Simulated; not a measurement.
# TiGe7O16, PBE: a self-consistent calculation at fixed positions

Program: an electronic-structure code (development build), plane waves with its own PAW datasets. The cell is a crystal's, with a point defect. It was generated, and needn't be a real material.

## Input

Lengths are in Å, energies in eV and positions fractional. Keys for the starting density, mixing and convergence are left out.

```yaml
crystal:
  lattice:
    - [4.3639732, 4.3639732, 0.0]
    - [-4.3639732, 4.3639732, 0.0]
    - [0.0, 0.0, 5.76044462]
  atoms:
    - { symbol: Ti, position: [0.0, 0.0, 0.0], spin: 2.0 }
    - { symbol: Ge, position: [0.0, 0.0, 0.5] }
    - { symbol: Ge, position: [0.5, 0.5, 0.0] }
    - { symbol: Ge, position: [0.5, 0.5, 0.5] }
    - { symbol: Ge, position: [0.5, 0.0, 0.25] }
    - { symbol: Ge, position: [0.5, 0.0, 0.75] }
    - { symbol: Ge, position: [0.0, 0.5, 0.25] }
    - { symbol: Ge, position: [0.0, 0.5, 0.75] }
    - { symbol: O, position: [0.324376021, 0.0, 0.0] }
    - { symbol: O, position: [0.304, 0.0, 0.5] }
    - { symbol: O, position: [0.804, 0.5, 0.0] }
    - { symbol: O, position: [0.804, 0.5, 0.5] }
    - { symbol: O, position: [0.675623979, 0.0, 0.0] }
    - { symbol: O, position: [0.696, 0.0, 0.5] }
    - { symbol: O, position: [0.196, 0.5, 0.0] }
    - { symbol: O, position: [0.196, 0.5, 0.5] }
    - { symbol: O, position: [0.5, 0.696, 0.25] }
    - { symbol: O, position: [0.5, 0.696, 0.75] }
    - { symbol: O, position: [0.0, 0.209105304, 0.266715949] }
    - { symbol: O, position: [0.0, 0.209105304, 0.733284051] }
    - { symbol: O, position: [0.5, 0.304, 0.25] }
    - { symbol: O, position: [0.5, 0.304, 0.75] }
    - { symbol: O, position: [0.0, 0.790894696, 0.266715949] }
    - { symbol: O, position: [0.0, 0.790894696, 0.733284051] }
kpoints:
  mp_grid: { grid: [3, 3, 3], shift: [0.0, 0.0, 0.5] }
magnetization:
  spin_polarized: true
scf:
  occupations: { method: fermi_dirac, width: 0.0199 }
hamiltonian:
  pseudopotentials: { kind: paw }
  xc: pbe
basis:
  ecutwfc: 420
total_charge: -2
```

## Result

- Free energy: -41616.5541 eV per cell, -1734.0231 eV per atom (its zero depends on the PAW datasets)
- Energy extrapolated to zero smearing: -41616.5506 eV per cell
- Valence electrons: 208
- k-points at the start of the run: 8
- Spin: collinear

Electrons near each atom are the smooth valence density's integral over a sphere (radii in Å: Ti 1.40, Ge 1.40, O 0.95). The spheres may overlap, only waves up to 11 Å⁻¹ are summed, and the values aren't ionic charges. The spin moments are the program's own, from other spheres that don't overlap.

| Atom | Electrons | Spin moment, μB |
|---|---|---|
| Ti 1 | 11.90 | 0.79 |
| Ge 2 | 14.84 | 0.01 |
| Ge 3 | 14.68 | 0.00 |
| Ge 4 | 14.72 | 0.00 |
| Ge 5 | 15.05 | 0.00 |
| Ge 6 | 15.05 | 0.00 |
| Ge 7 | 15.04 | 0.01 |
| Ge 8 | 15.04 | 0.01 |
| O 9 | 5.95 | -0.01 |
| O 10 | 5.89 | 0.01 |
| O 11 | 5.89 | 0.00 |
| O 12 | 5.90 | 0.01 |
| O 13 | 5.95 | -0.01 |
| O 14 | 5.89 | 0.01 |
| O 15 | 5.89 | 0.00 |
| O 16 | 5.90 | 0.01 |
| O 17 | 5.89 | 0.00 |
| O 18 | 5.89 | 0.00 |
| O 19 | 5.91 | 0.00 |
| O 20 | 5.91 | 0.00 |
| O 21 | 5.89 | 0.00 |
| O 22 | 5.89 | 0.00 |
| O 23 | 5.91 | 0.00 |
| O 24 | 5.91 | 0.00 |

Long-wave Fourier components of the smooth valence density, as its integral over the cell times exp(-iG·r), in electrons:

| h k l | d, Å | Re | Im |
|---|---|---|---|
| 0 1 0 | 6.172 | -3.76 | 0.00 |
| 1 0 0 | 6.172 | -3.20 | 0.00 |
| 0 0 1 | 5.760 | -4.36 | 0.00 |
| 1 1 0 | 4.364 | -4.94 | 0.00 |
| 1 -1 0 | 4.364 | -4.94 | 0.00 |
| 0 1 1 | 4.211 | -2.52 | 0.00 |
| 0 1 -1 | 4.211 | -2.52 | 0.00 |
| 1 0 1 | 4.211 | -5.52 | 0.00 |
| 1 0 -1 | 4.211 | -5.52 | 0.00 |
| 1 1 1 | 3.478 | -3.77 | 0.00 |
| 1 1 -1 | 3.478 | -3.77 | 0.00 |
| 1 -1 1 | 3.478 | -3.77 | 0.00 |
| 1 -1 -1 | 3.478 | -3.77 | 0.00 |
| 0 2 0 | 3.086 | 80.9 | 0.00 |

This state isn't known to be the ground state.
